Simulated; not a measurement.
# Ta2O4V, PBE: a self-consistent calculation at fixed positions

Program: an electronic-structure code (development build), plane waves with its own PAW datasets. The cell is a known structure type with other elements put in, at an estimated volume. It was generated, and needn't be a real material.

## Input

Lengths are in Å, energies in eV and positions fractional. Keys for the starting density, mixing and convergence are left out.

```yaml
crystal:
  lattice:
    - [0.0, 3.431835, 0.0]
    - [3.431835, 0.0, 0.0]
    - [1.715918, 1.715918, -5.477263]
  atoms:
    - { symbol: Ta, position: [0.356, 0.356, 0.288] }
    - { symbol: Ta, position: [0.644, 0.644, 0.712] }
    - { symbol: O, position: [0.5, 0.0, 0.0] }
    - { symbol: O, position: [0.0, 0.5, 0.0] }
    - { symbol: V, position: [0.0, 0.0, 0.0] }
    - { symbol: O, position: [0.166, 0.166, 0.668] }
    - { symbol: O, position: [0.834, 0.834, 0.332] }
kpoints:
  mp_grid: { grid: [6, 6, 4], shift: [0.0, 0.0, 0.0] }
magnetization:
  spin_polarized: false
scf:
  occupations: { method: cold, width: 0.108 }
  lower_state_search: "off"
hamiltonian:
  pseudopotentials: { kind: paw }
  xc: pbe
basis:
  ecutwfc: 420
```

## Result

- Free energy: -25041.4369 eV per cell, -3577.3481 eV per atom (its zero depends on the PAW datasets)
- Energy extrapolated to zero smearing: -25041.4348 eV per cell
- Valence electrons: 63
- k-points at the start of the run: 47
- Spin: not polarised

Electrons near each atom are the smooth valence density's integral over a sphere (radii in Å: Ta 1.40, O 0.95, V 1.40). The spheres may overlap, only waves up to 11 Å⁻¹ are summed, and the values aren't ionic charges.

| Atom | Electrons |
|---|---|
| Ta 1 | 11.28 |
| Ta 2 | 11.28 |
| O 3 | 6.07 |
| O 4 | 6.07 |
| V 5 | 16.55 |
| O 6 | 5.81 |
| O 7 | 5.81 |

Long-wave Fourier components of the smooth valence density, as its integral over the cell times exp(-iG·r), in electrons:

| h k l | d, Å | Re | Im |
|---|---|---|---|
| 0 0 1 | 5.477 | 11.8 | 0.00 |
| 0 1 0 | 3.275 | 4.74 | 0.00 |
| 0 1 1 | 3.275 | 4.74 | 0.00 |
| 1 0 0 | 3.275 | 4.74 | 0.00 |
| 1 0 1 | 3.275 | 4.74 | 0.00 |
| 0 0 2 | 2.739 | 1.53 | 0.00 |
| 1 0 -1 | 2.501 | 8.98 | 0.00 |
| 0 1 2 | 2.501 | 8.98 | 0.00 |
| 0 1 -1 | 2.501 | 8.98 | 0.00 |
| 1 0 2 | 2.501 | 8.98 | 0.00 |
| 1 1 1 | 2.427 | 16.8 | 0.00 |
| 1 -1 0 | 2.427 | 16.8 | 0.00 |
| 1 1 0 | 2.219 | -5.76 | 0.00 |
| 1 1 2 | 2.219 | -5.76 | 0.00 |

This state isn't known to be the ground state.
